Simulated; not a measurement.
# I6La2, a composed functional: a self-consistent calculation at fixed positions

Program: an electronic-structure code (development build), plane waves with its own PAW datasets. The cell is a known structure type with other elements put in, then strained and with its atoms displaced. It was generated, and needn't be a real material.

## Input

Lengths are in Å, energies in eV and positions fractional. Keys for the starting density, mixing and convergence are left out.

```yaml
crystal:
  lattice:
    - [6.572513, -0.001794, 0.023208]
    - [-0.001243, 4.535987, -0.05946]
    - [-1.453191, -0.148109, 11.469617]
  atoms:
    - { symbol: I, position: [0.744602, 0.255239, 0.540431] }
    - { symbol: I, position: [0.240129, 0.738583, 0.45167] }
    - { symbol: La, position: [0.263236, 0.233759, 0.658096] }
    - { symbol: La, position: [0.696758, 0.775467, 0.347576] }
    - { symbol: I, position: [0.437818, 0.264395, 0.167001] }
    - { symbol: I, position: [0.569439, 0.731621, 0.825617] }
    - { symbol: I, position: [0.897136, 0.25601, 0.17464] }
    - { symbol: I, position: [0.123508, 0.765549, 0.8409] }
kpoints:
  mp_grid: { grid: [3, 4, 2], shift: [0.0, 0.5, 0.5] }
magnetization:
  spin_polarized: false
scf:
  occupations: { method: fermi_dirac }
  lower_state_search: "off"
hamiltonian:
  pseudopotentials: { kind: paw }
  xc: { exchange: slater, correlation: lyp }
basis:
  ecutwfc: 420
```

## Result

- Free energy: -55765.2521 eV per cell, -6970.6565 eV per atom (its zero depends on the PAW datasets)
- Energy extrapolated to zero smearing: -55765.1248 eV per cell
- Valence electrons: 124
- k-points at the start of the run: 12
- Spin: not polarised

Electrons near each atom are the smooth valence density's integral over a sphere (radii in Å: I 1.40, La 1.40). The spheres may overlap, only waves up to 11 Å⁻¹ are summed, and the values aren't ionic charges.

| Atom | Electrons |
|---|---|
| I 1 | 15.12 |
| I 2 | 15.10 |
| La 3 | 8.12 |
| La 4 | 8.13 |
| I 5 | 15.05 |
| I 6 | 15.05 |
| I 7 | 15.05 |
| I 8 | 15.06 |

Long-wave Fourier components of the smooth valence density, as the integral over the cell of the density times exp(-iG·r), in electrons:

| h k l | d, Å | Re | Im |
|---|---|---|---|
| 0 0 1 | 11.472 | -10.6 | -1.01 |
| 1 0 0 | 6.523 | -7.83 | -1.25 |
| 1 0 -1 | 5.994 | -11.3 | -1.19 |
| 0 0 2 | 5.736 | -11.6 | 2.13 |
| 1 0 1 | 5.394 | 9.89 | -2.12 |
| 1 0 -2 | 4.595 | -3.67 | -0.21 |
| 0 1 0 | 4.535 | -1.57 | -0.15 |
| 0 1 -1 | 4.255 | 27.0 | -0.51 |
| 0 1 1 | 4.180 | -27.7 | 1.61 |
| 1 0 2 | 4.068 | 12.0 | -0.20 |
| 0 0 3 | 3.824 | -53.1 | 0.04 |
| 1 -1 0 | 3.730 | -16.9 | 0.46 |
| 1 1 0 | 3.717 | 21.6 | -1.50 |
| 1 1 -1 | 3.634 | -16.5 | -1.36 |

This state isn't known to be the ground state.
